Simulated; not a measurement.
# Nb4S8Ga, r2SCAN: a self-consistent calculation at fixed positions

Program: an electronic-structure code (development build), plane waves with its own PAW datasets. The cell is a known structure type with other elements put in, at an estimated volume. It was generated, and needn't be a real material.

## Input

Lengths are in Å, energies in eV and positions fractional. Keys for the starting density, mixing and convergence are left out.

```yaml
crystal:
  lattice:
    - [0.0, 5.035904, 5.035904]
    - [5.035904, 0.0, 5.035904]
    - [5.035904, 5.035904, 0.0]
  atoms:
    - { symbol: Nb, position: [0.3969, 0.3969, 0.3969] }
    - { symbol: Nb, position: [0.8093, 0.3969, 0.3969] }
    - { symbol: Nb, position: [0.3969, 0.3969, 0.8093] }
    - { symbol: Nb, position: [0.3969, 0.8093, 0.3969] }
    - { symbol: S, position: [0.6357, 0.6357, 0.6357] }
    - { symbol: S, position: [0.0929, 0.6357, 0.6357] }
    - { symbol: S, position: [0.6357, 0.6357, 0.0929] }
    - { symbol: S, position: [0.6357, 0.0929, 0.6357] }
    - { symbol: S, position: [0.1344, 0.1344, 0.1344] }
    - { symbol: S, position: [0.5968, 0.1344, 0.1344] }
    - { symbol: S, position: [0.1344, 0.1344, 0.5968] }
    - { symbol: S, position: [0.1344, 0.5968, 0.1344] }
    - { symbol: Ga, position: [0.0, 0.0, 0.0] }
kpoints:
  mp_grid: { grid: [3, 3, 3], shift: [0.0, 0.0, 0.0] }
magnetization:
  spin_polarized: false
scf:
  occupations: { method: fermi_dirac }
  lower_state_search: "off"
hamiltonian:
  pseudopotentials: { kind: paw }
  xc: r2scan
basis:
  ecutwfc: 500
```

## Result

- Free energy: -29306.7483 eV per cell, -2254.3653 eV per atom (its zero depends on the PAW datasets)
- Energy extrapolated to zero smearing: -29306.6498 eV per cell
- Valence electrons: 113
- k-points at the start of the run: 4
- Spin: not polarised

Electrons near each atom are the smooth valence density's integral over a sphere (radii in Å: Nb 1.40, S 1.32, Ga 1.40). The spheres may overlap, only waves up to 11 Å⁻¹ are summed, and the values aren't ionic charges.

| Atom | Electrons |
|---|---|
| Nb 1 | 11.38 |
| Nb 2 | 11.38 |
| Nb 3 | 11.38 |
| Nb 4 | 11.38 |
| S 5 | 5.48 |
| S 6 | 5.48 |
| S 7 | 5.48 |
| S 8 | 5.48 |
| S 9 | 5.42 |
| S 10 | 5.42 |
| S 11 | 5.42 |
| S 12 | 5.42 |
| Ga 13 | 12.11 |

Long-wave Fourier components of the smooth valence density, as its integral over the cell times exp(-iG·r), in electrons:

| h k l | d, Å | Re | Im |
|---|---|---|---|
| 0 0 1 | 5.815 | -10.0 | -9.07 |
| 0 1 0 | 5.815 | -10.0 | -9.07 |
| 1 0 0 | 5.815 | -10.0 | -9.07 |
| 1 1 1 | 5.815 | -10.0 | 9.07 |
| 0 1 1 | 5.036 | 17.5 | 0.00 |
| 1 0 1 | 5.036 | 17.5 | 0.00 |
| 1 1 0 | 5.036 | 17.5 | 0.00 |
| 0 1 -1 | 3.561 | 12.5 | 0.00 |
| 1 0 -1 | 3.561 | 12.5 | 0.00 |
| 1 1 2 | 3.561 | 12.5 | 0.00 |
| 1 2 1 | 3.561 | 12.5 | 0.00 |
| 1 -1 0 | 3.561 | 12.5 | 0.00 |
| 2 1 1 | 3.561 | 12.5 | 0.00 |
| 0 1 2 | 3.037 | 15.2 | -9.30 |

This state isn't known to be the ground state.
